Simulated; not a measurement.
# O9Cu2Ag2Ba4, a composed functional: a self-consistent calculation at fixed positions

Program: an electronic-structure code (development build), plane waves with its own PAW datasets. The cell is a crystal's, with a point defect. It was generated, and needn't be a real material.

## Input

Lengths are in Å, energies in eV and positions fractional. Keys for the starting density, mixing and convergence are left out.

```yaml
crystal:
  lattice:
    - [7.553303, -0.053613, 0.027122]
    - [-0.026807, 3.731122, -0.008429]
    - [3.810255, -0.047694, 9.453722]
  atoms:
    - { symbol: O, position: [0.252506, 0.505771, 0.998338] }
    - { symbol: O, position: [0.749892, 0.490052, 0.999455] }
    - { symbol: Cu, position: [0.250073, 0.997309, 0.501408] }
    - { symbol: Cu, position: [0.745908, 0.994987, 0.501901] }
    - { symbol: O, position: [0.997567, 0.985126, 0.4965] }
    - { symbol: O, position: [0.503637, 0.998168, 0.49902] }
    - { symbol: O, position: [0.258455, 0.48055, 0.499364] }
    - { symbol: O, position: [0.747833, 0.494526, 0.501269] }
    - { symbol: Ag, position: [0.003514, 0.996083, 0.996928] }
    - { symbol: Ag, position: [0.509298, 0.008637, 0.002235] }
    - { symbol: O, position: [0.344606, 0.005664, 0.305713] }
    - { symbol: O, position: [0.1478, 0.984114, 0.697145] }
    - { symbol: O, position: [0.652748, 0.001137, 0.699136] }
    - { symbol: Ba, position: [0.0998, 0.496953, 0.309914] }
    - { symbol: Ba, position: [0.596628, 0.488077, 0.3077] }
    - { symbol: Ba, position: [0.406045, 0.480801, 0.690596] }
    - { symbol: Ba, position: [0.899395, 0.505303, 0.693463] }
kpoints:
  mp_grid: { grid: [3, 5, 2], shift: [0.0, 0.0, 0.0] }
magnetization:
  spin_polarized: false
scf:
  occupations: { method: cold, width: 0.0199 }
  lower_state_search: "off"
hamiltonian:
  pseudopotentials: { kind: paw }
  xc: { exchange: r2scan, correlation: pbesol }
basis:
  ecutwfc: 500
```

## Result

- Free energy: -57523.8027 eV per cell, -3383.7531 eV per atom (its zero depends on the PAW datasets)
- Energy extrapolated to zero smearing: -57523.8030 eV per cell
- Valence electrons: 170
- k-points at the start of the run: 16
- Spin: not polarised

Electrons near each atom are the smooth valence density's integral over a sphere (radii in Å: O 0.95, Cu 1.40, Ag 1.40, Ba 1.40). The spheres may overlap, only waves up to 11 Å⁻¹ are summed, and the values aren't ionic charges.

| Atom | Electrons |
|---|---|
| O 1 | 5.41 |
| O 2 | 5.43 |
| Cu 3 | 20.30 |
| Cu 4 | 20.06 |
| O 5 | 5.77 |
| O 6 | 5.79 |
| O 7 | 5.79 |
| O 8 | 5.78 |
| Ag 9 | 17.72 |
| Ag 10 | 17.70 |
| O 11 | 5.69 |
| O 12 | 5.67 |
| O 13 | 5.65 |
| Ba 14 | 7.50 |
| Ba 15 | 7.49 |
| Ba 16 | 7.53 |
| Ba 17 | 7.52 |

Long-wave Fourier components of the smooth valence density, as its integral over the cell times exp(-iG·r), in electrons:

| h k l | d, Å | Re | Im |
|---|---|---|---|
| 0 0 1 | 9.440 | -30.6 | 6.27 |
| 1 0 1 | 7.029 | -3.22 | 5.86 |
| 1 0 0 | 6.995 | -4.37 | -3.77 |
| 1 0 2 | 4.852 | 5.11 | 3.43 |
| 1 0 -1 | 4.818 | 6.66 | -1.53 |
| 0 0 2 | 4.720 | 66.5 | -3.25 |
| 2 0 1 | 3.776 | 45.3 | -1.77 |
| 0 1 0 | 3.731 | 45.4 | -0.66 |
| 2 0 2 | 3.515 | -10.6 | 2.98 |
| 2 0 0 | 3.498 | -11.5 | -7.38 |
| 0 1 -1 | 3.475 | -10.4 | -5.65 |
| 0 1 1 | 3.465 | -11.7 | 4.01 |
| 1 0 3 | 3.387 | 0.60 | -3.94 |
| 1 0 -2 | 3.368 | -1.53 | 4.32 |

This state isn't known to be the ground state.
